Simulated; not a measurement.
# O4In2Cs2, PBE: a self-consistent calculation at fixed positions

Program: an electronic-structure code (development build), plane waves with its own PAW datasets. The cell is a known structure type with other elements put in, at an estimated volume. It was generated, and needn't be a real material.

## Input

Lengths are in Å, energies in eV and positions fractional. Keys for the starting density, mixing and convergence are left out.

```yaml
crystal:
  lattice:
    - [0.0, 4.299497, 4.299497]
    - [4.299497, 0.0, 4.299497]
    - [4.299497, 4.299497, 0.0]
  atoms:
    - { symbol: O, position: [0.125, 0.125, 0.125] }
    - { symbol: O, position: [0.625, 0.125, 0.125] }
    - { symbol: O, position: [0.125, 0.125, 0.625] }
    - { symbol: O, position: [0.125, 0.625, 0.125] }
    - { symbol: In, position: [0.0, 0.0, 0.0] }
    - { symbol: In, position: [0.25, 0.25, 0.25] }
    - { symbol: Cs, position: [0.5, 0.5, 0.5] }
    - { symbol: Cs, position: [0.75, 0.75, 0.75] }
kpoints:
  mp_grid: { grid: [4, 4, 4], shift: [0.0, 0.0, 0.0] }
magnetization:
  spin_polarized: false
scf:
  occupations: { method: fermi_dirac, width: 0.0226 }
  lower_state_search: "off"
hamiltonian:
  pseudopotentials: { kind: paw }
  xc: pbe
basis:
  ecutwfc: 420
```

## Result

- Free energy: -24804.5289 eV per cell, -3100.5661 eV per atom (its zero depends on the PAW datasets)
- Energy extrapolated to zero smearing: -24804.5289 eV per cell
- Valence electrons: 68
- k-points at the start of the run: 8
- Spin: not polarised

Electrons near each atom are the smooth valence density's integral over a sphere (radii in Å: O 0.95, In 1.40, Cs 1.40). The spheres may overlap, only waves up to 11 Å⁻¹ are summed, and the values aren't ionic charges.

| Atom | Electrons |
|---|---|
| O 1 | 5.84 |
| O 2 | 5.84 |
| O 3 | 5.84 |
| O 4 | 5.84 |
| In 5 | 12.93 |
| In 6 | 12.93 |
| Cs 7 | 6.69 |
| Cs 8 | 6.69 |

Long-wave Fourier components of the smooth valence density, as the integral over the cell of the density times exp(-iG·r), in electrons:

| h k l | d, Å | Re | Im |
|---|---|---|---|
| 0 0 1 | 4.965 | 12.4 | -12.4 |
| 0 1 0 | 4.965 | 12.4 | -12.4 |
| 1 0 0 | 4.965 | 12.4 | -12.4 |
| 1 1 1 | 4.965 | 12.4 | 12.4 |
| 0 1 -1 | 3.040 | 21.2 | 0.00 |
| 1 0 -1 | 3.040 | 21.2 | 0.00 |
| 1 1 2 | 3.040 | 21.2 | 0.00 |
| 1 2 1 | 3.040 | 21.2 | 0.00 |
| 1 -1 0 | 3.040 | 21.2 | 0.00 |
| 2 1 1 | 3.040 | 21.2 | 0.00 |
| 0 1 2 | 2.593 | -1.33 | -1.33 |
| 0 2 1 | 2.593 | -1.33 | -1.33 |
| 1 0 2 | 2.593 | -1.33 | -1.33 |
| 1 1 -1 | 2.593 | -1.33 | 1.33 |

This state isn't known to be the ground state.
